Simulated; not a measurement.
# B4Er2, r2SCAN +U: a self-consistent calculation at fixed positions

Program: an electronic-structure code (development build), plane waves with its own PAW datasets. The cell matches entry 1510664 of the Crystallography Open Database, at 0.980 times its volume per atom.

## Input

Lengths are in Å, energies in eV and positions fractional. Keys for the starting density, mixing and convergence are left out.

```yaml
crystal:
  lattice:
    - [3.23940688, 0.0, 3.754092]
    - [-1.61970344, 2.80540643, 0.0]
    - [3.23940688, 0.0, -3.754092]
  atoms:
    - { symbol: B, position: [0.41665, 0.6667, 0.91665] }
    - { symbol: B, position: [0.91665, 0.6667, 0.41665] }
    - { symbol: B, position: [0.0833, 0.3333, 0.5833] }
    - { symbol: B, position: [0.5833, 0.3333, 0.0833] }
    - { symbol: Er, position: [0.0, 0.0, 0.0], spin: 3.0 }
    - { symbol: Er, position: [0.5, 0.0, 0.5], spin: 3.0 }
kpoints:
  mp_grid: { grid: [4, 6, 4], shift: [0.5, 0.0, 0.5] }
magnetization:
  spin_polarized: true
scf:
  occupations: { method: fermi_dirac }
hamiltonian:
  pseudopotentials: { kind: paw }
  xc: r2scan
  hubbard:
    projectors: all-electron-ortho-atomic
    sites: [{ species: Er, l: f, u_eff: 6.12 }]
basis:
  ecutwfc: 500
```

## Result

- Free energy: -24829.2536 eV per cell, -4138.2089 eV per atom (its zero depends on the PAW datasets)
- Energy extrapolated to zero smearing: -24829.2326 eV per cell
- Valence electrons: 56
- k-points at the start of the run: 48 (the crystal's symmetry wasn't imposed)
- Spin: collinear
- Total spin moment of the cell: about 6.1 μB

Electrons near each atom are the smooth valence density's integral over a sphere (radii in Å: B 1.15, Er 1.40). The spheres may overlap, only waves up to 11 Å⁻¹ are summed, and the values aren't ionic charges. The spin moments are the program's own, from other spheres that don't overlap.

| Atom | Electrons | Spin moment, μB |
|---|---|---|
| B 1 | 3.07 | -0.01 |
| B 2 | 3.07 | -0.01 |
| B 3 | 3.07 | -0.01 |
| B 4 | 3.07 | -0.01 |
| Er 5 | 20.16 | 3.03 |
| Er 6 | 20.16 | 3.03 |

Long-wave Fourier components of the smooth valence density, as its integral over the cell times exp(-iG·r), in electrons:

| h k l | d, Å | Re | Im |
|---|---|---|---|
| 1 0 -1 | 3.754 | 25.3 | 0.00 |
| 1 0 1 | 2.805 | 24.8 | 0.00 |
| 1 -1 1 | 2.805 | 24.8 | 0.00 |
| 0 1 0 | 2.805 | 24.9 | 0.00 |
| 0 0 2 | 2.247 | 24.3 | 0.00 |
| 0 1 -2 | 2.247 | 24.3 | 0.00 |
| 2 0 0 | 2.247 | 24.3 | 0.00 |
| 2 -1 0 | 2.247 | 24.3 | 0.00 |
| 1 1 -1 | 2.247 | 24.3 | 0.00 |
| 1 -1 -1 | 2.247 | 24.3 | 0.00 |
| 2 0 -2 | 1.877 | 19.9 | 0.00 |
| 2 -1 2 | 1.620 | 15.3 | 0.00 |
| 1 1 1 | 1.620 | 15.3 | 0.00 |
| 1 -2 1 | 1.620 | 15.3 | 0.00 |

This state isn't known to be the ground state. An open f shell has many self-consistent states, and a run often ends in a higher one.
